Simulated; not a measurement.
# Al4Th2, a composed functional: a self-consistent calculation at fixed positions

Program: an electronic-structure code (development build), plane waves with its own PAW datasets. The cell is strained, with displaced atoms. It was generated, and needn't be a real material.

## Input

Lengths are in Å, energies in eV and positions fractional. Keys for the starting density, mixing and convergence are left out.

```yaml
crystal:
  lattice:
    - [4.404422, -0.022373, 0.024802]
    - [-2.221587, 3.737865, -2.4e-05]
    - [0.047049, 0.027112, 8.419461]
  atoms:
    - { symbol: Al, position: [0.360765, 0.677772, 0.261969] }
    - { symbol: Al, position: [0.338346, 0.667198, 0.758104] }
    - { symbol: Al, position: [0.654891, 0.384934, 0.261809] }
    - { symbol: Al, position: [0.686326, 0.347714, 0.742102] }
    - { symbol: Th, position: [0.051856, 0.06215, 0.993394] }
    - { symbol: Th, position: [0.059804, 0.987436, 0.521788] }
kpoints:
  mp_grid: { grid: [3, 3, 1], shift: [0, 0, 0] }
magnetization:
  spin_polarized: false
scf:
  occupations: { method: fermi_dirac, width: 0.0604 }
hamiltonian:
  pseudopotentials: { kind: paw }
  xc:
    exchange: hjs_pbesol
    correlation: pbesol
    exx: { coeff: 0.346, omega: 0.183 }
basis:
  ecutwfc: 420
```

## Result

The hybrid ran on the mesh above. Its free energy and density were then corrected to a 5×5×2 mesh, by adding the change that a PBEsol run showed between the two meshes.

- Free energy: -28367.8009 eV per cell, -4727.9668 eV per atom (its zero depends on the PAW datasets)
- Valence electrons: 36
- k-points at the start of the run: 5
- Spin: not polarised

Electrons near each atom are the smooth valence density's integral over a sphere (radii in Å: Al 1.40, Th 1.40). The spheres may overlap, only waves up to 11 Å⁻¹ are summed, and the values aren't ionic charges.

| Atom | Electrons |
|---|---|
| Al 1 | 2.28 |
| Al 2 | 2.39 |
| Al 3 | 2.31 |
| Al 4 | 2.39 |
| Th 5 | 8.41 |
| Th 6 | 8.47 |

Long-wave Fourier components of the smooth valence density, as the integral over the cell of the density times exp(-iG·r), in electrons:

| h k l | d, Å | Re | Im |
|---|---|---|---|
| 0 0 1 | 8.419 | -0.29 | 1.84 |
| 0 0 2 | 4.210 | 7.22 | -0.81 |
| 1 -1 0 | 3.809 | 8.90 | -2.20 |
| 1 0 0 | 3.775 | 7.99 | -3.70 |
| 0 1 0 | 3.727 | 7.93 | -1.33 |
| 1 -1 1 | 3.478 | 0.72 | 2.88 |
| 1 -1 -1 | 3.462 | 0.34 | 2.21 |
| 1 0 1 | 3.461 | 0.51 | 1.22 |
| 1 0 -1 | 3.428 | -0.14 | -0.96 |
| 0 1 1 | 3.416 | -0.06 | -1.18 |
| 0 1 -1 | 3.399 | -0.44 | -3.03 |
| 1 -1 2 | 2.833 | 6.04 | -1.64 |
| 1 0 2 | 2.829 | 6.53 | -2.78 |
| 1 -1 -2 | 2.815 | 6.87 | -0.57 |

This state isn't known to be the ground state.
